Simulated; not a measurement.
# Cl18Mn6Cs6, PBE: a self-consistent calculation at fixed positions

Program: an electronic-structure code (development build), plane waves with its own PAW datasets. The cell is a slab in vacuum. It was generated, and needn't be a real material.

## Input

Lengths are in Å, energies in eV and positions fractional. Keys for the starting density, mixing and convergence are left out.

```yaml
crystal:
  lattice:
    - [7.346649, 0.0, 0.0]
    - [3.665346, 9.424619, 0.0]
    - [0.0, 0.0, 27.99754673]
  atoms:
    - { symbol: Cl, position: [0.822834, 0.440459, 0.36808756] }
    - { symbol: Cl, position: [0.407489, 0.285731, 0.59042761] }
    - { symbol: Cl, position: [0.336404, 0.443264, 0.36909958] }
    - { symbol: Cl, position: [0.914192, 0.294434, 0.58884753] }
    - { symbol: Cl, position: [0.619599, 0.370266, 0.475119] }
    - { symbol: Cl, position: [0.195548, 0.226359, 0.69574526] }
    - { symbol: Cl, position: [0.526026, 0.072418, 0.41705028] }
    - { symbol: Cl, position: [0.102619, 0.927257, 0.63717053] }
    - { symbol: Cl, position: [0.003419, 0.076864, 0.41472115] }
    - { symbol: Cl, position: [0.584288, 0.928377, 0.6350704] }
    - { symbol: Cl, position: [0.728338, 0.148271, 0.30855621] }
    - { symbol: Cl, position: [0.302731, 0.999003, 0.52859816] }
    - { symbol: Mn, position: [0.668027, 0.268712, 0.39208433] }
    - { symbol: Mn, position: [0.242021, 0.11868, 0.61373296] }
    - { symbol: Mn, position: [0.827331, 0.949012, 0.36871693] }
    - { symbol: Mn, position: [0.415754, 0.788869, 0.58749053] }
    - { symbol: Cs, position: [0.232383, 0.137041, 0.30359803] }
    - { symbol: Cs, position: [0.805512, 0.990605, 0.52495118] }
    - { symbol: Cl, position: [0.138402, 0.799559, 0.31922973] }
    - { symbol: Cl, position: [0.706919, 0.65278, 0.54023052] }
    - { symbol: Cl, position: [0.667958, 0.801445, 0.3196013] }
    - { symbol: Cl, position: [0.241852, 0.653015, 0.54150182] }
    - { symbol: Cl, position: [0.935296, 0.730115, 0.42374145] }
    - { symbol: Cl, position: [0.513791, 0.585427, 0.64338894] }
    - { symbol: Cs, position: [0.122145, 0.357126, 0.47690666] }
    - { symbol: Cs, position: [0.714026, 0.204216, 0.69640197] }
    - { symbol: Mn, position: [0.000119, 0.615105, 0.34093726] }
    - { symbol: Mn, position: [0.577251, 0.456774, 0.56107376] }
    - { symbol: Cs, position: [0.434113, 0.741534, 0.43040086] }
    - { symbol: Cs, position: [0.007226, 0.591837, 0.65150581] }
kpoints:
  mp_grid: { grid: [3, 2, 1], shift: [0.5, 0.5, 0.0] }
magnetization:
  spin_polarized: false
scf:
  occupations: { method: cold, width: 0.2176 }
  lower_state_search: "off"
hamiltonian:
  pseudopotentials: { kind: paw }
  xc: pbe
efield:
  axis: 3
  dipole_correction: true
basis:
  ecutwfc: 420
```

## Result

- Free energy: -76874.5752 eV per cell, -2562.4858 eV per atom (its zero depends on the PAW datasets)
- Energy extrapolated to zero smearing: -76874.5706 eV per cell
- Valence electrons: 270
- k-points at the start of the run: 3
- Spin: not polarised

Electrons near each atom are the smooth valence density's integral over a sphere (radii in Å: Cl 1.28, Mn 1.40, Cs 1.40). The spheres may overlap, only waves up to 11 Å⁻¹ are summed, and the values aren't ionic charges.

| Atom | Electrons |
|---|---|
| Cl 1 | 6.18 |
| Cl 2 | 6.20 |
| Cl 3 | 6.18 |
| Cl 4 | 6.20 |
| Cl 5 | 6.20 |
| Cl 6 | 6.17 |
| Cl 7 | 6.18 |
| Cl 8 | 6.17 |
| Cl 9 | 6.18 |
| Cl 10 | 6.17 |
| Cl 11 | 6.16 |
| Cl 12 | 6.18 |
| Mn 13 | 13.99 |
| Mn 14 | 13.99 |
| Mn 15 | 14.03 |
| Mn 16 | 14.06 |
| Cs 17 | 6.67 |
| Cs 18 | 6.68 |
| Cl 19 | 6.16 |
| Cl 20 | 6.19 |
| Cl 21 | 6.15 |
| Cl 22 | 6.18 |
| Cl 23 | 6.17 |
| Cl 24 | 6.18 |
| Cs 25 | 6.68 |
| Cs 26 | 6.67 |
| Mn 27 | 13.91 |
| Mn 28 | 13.96 |
| Cs 29 | 6.68 |
| Cs 30 | 6.67 |

Long-wave Fourier components of the smooth valence density, as its integral over the cell times exp(-iG·r), in electrons:

| h k l | d, Å | Re | Im |
|---|---|---|---|
| 0 0 1 | 27.997 | -195 | -12.1 |
| 0 0 2 | 13.999 | 38.4 | 5.08 |
| 0 1 0 | 9.425 | 9.76 | -7.79 |
| 0 0 3 | 9.332 | 71.1 | 18.3 |
| 0 1 1 | 8.932 | 6.72 | 0.52 |
| 0 1 -1 | 8.932 | -10.9 | 5.31 |
| 0 1 2 | 7.818 | -12.6 | 4.12 |
| 0 1 -2 | 7.818 | -9.67 | 1.98 |
| 0 0 4 | 6.999 | -78.4 | -36.8 |
| 1 0 0 | 6.847 | -9.71 | 10.6 |
| 1 1 0 | 6.843 | 13.0 | 0.63 |
| 1 0 1 | 6.651 | 42.2 | -29.5 |
| 1 0 -1 | 6.651 | -11.7 | 14.1 |
| 1 1 1 | 6.647 | 20.8 | 4.53 |

This state isn't known to be the ground state.
